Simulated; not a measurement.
# Ce4N2Cl6Br, LDA: a self-consistent calculation at fixed positions

Program: an electronic-structure code (development build), plane waves with its own PAW datasets. The cell is a crystal's, with a point defect. It was generated, and needn't be a real material.

## Input

Lengths are in Å, energies in eV and positions fractional. Keys for the starting density, mixing and convergence are left out.

```yaml
crystal:
  lattice:
    - [0.065112, -0.097343, 6.316205]
    - [7.127649, -3.666916, 3.284852]
    - [7.140464, 3.820751, -3.140598]
  atoms:
    - { symbol: Ce, position: [0.149468, 0.943512, 0.263117] }
    - { symbol: Ce, position: [0.806476, 0.081351, 0.720476] }
    - { symbol: Ce, position: [0.339853, 0.249173, 0.920236] }
    - { symbol: Ce, position: [0.682016, 0.729877, 0.069088] }
    - { symbol: "N", position: [0.259558, 0.990767, 0.009265] }
    - { symbol: "N", position: [0.75774, 0.002104, 0.98904] }
    - { symbol: Cl, position: [0.717436, 0.518356, 0.475462] }
    - { symbol: Cl, position: [0.257827, 0.493096, 0.497918] }
    - { symbol: Cl, position: [0.295875, 0.993721, 0.614058] }
    - { symbol: Cl, position: [0.6676, 0.023942, 0.363819] }
    - { symbol: Cl, position: [0.205233, 0.627972, 0.988117] }
    - { symbol: Cl, position: [0.830858, 0.368922, 0.021982] }
    - { symbol: Br, position: [0.563681, 0.405283, 0.290505] }
kpoints:
  mp_grid: { grid: [4, 3, 3], shift: [0.5, 0.5, 0.5] }
magnetization:
  spin_polarized: false
scf:
  occupations: { method: fermi_dirac }
  lower_state_search: "off"
hamiltonian:
  pseudopotentials: { kind: paw }
  xc: lda
basis:
  ecutwfc: 420
```

## Result

- Free energy: -35313.3927 eV per cell, -2716.4148 eV per atom (its zero depends on the PAW datasets)
- Energy extrapolated to zero smearing: -35312.7756 eV per cell
- Valence electrons: 107
- k-points at the start of the run: 18
- Spin: not polarised

Electrons near each atom are the smooth valence density's integral over a sphere (radii in Å: Ce 1.40, N 1.02, Cl 1.28, Br 1.40). The spheres may overlap, only waves up to 11 Å⁻¹ are summed, and the values aren't ionic charges.

| Atom | Electrons |
|---|---|
| Ce 1 | 9.24 |
| Ce 2 | 9.27 |
| Ce 3 | 9.30 |
| Ce 4 | 9.24 |
| N 5 | 4.69 |
| N 6 | 4.78 |
| Cl 7 | 6.28 |
| Cl 8 | 6.18 |
| Cl 9 | 6.15 |
| Cl 10 | 6.17 |
| Cl 11 | 6.39 |
| Cl 12 | 6.18 |
| Br 13 | 6.53 |

Long-wave Fourier components of the smooth valence density, as its integral over the cell times exp(-iG·r), in electrons:

| h k l | d, Å | Re | Im |
|---|---|---|---|
| 0 1 1 | 7.132 | 14.5 | 7.14 |
| 0 0 1 | 6.618 | 13.8 | -7.13 |
| 0 1 0 | 6.502 | 12.4 | -4.79 |
| 1 1 0 | 5.818 | 6.51 | 1.24 |
| 1 0 -1 | 5.729 | -0.87 | -3.28 |
| 1 1 -1 | 4.873 | -1.10 | 4.37 |
| 1 0 0 | 4.728 | -6.06 | 2.53 |
| 0 1 2 | 4.038 | -6.72 | 0.87 |
| 1 2 0 | 4.027 | 7.61 | -1.98 |
| 1 0 -2 | 4.020 | -6.33 | 1.59 |
| 1 1 1 | 3.996 | -12.8 | -5.19 |
| 0 2 1 | 3.959 | -8.36 | -4.70 |
| 1 -1 -1 | 3.888 | 11.0 | 4.12 |
| 1 2 1 | 3.837 | -4.70 | 5.31 |

This state isn't known to be the ground state.
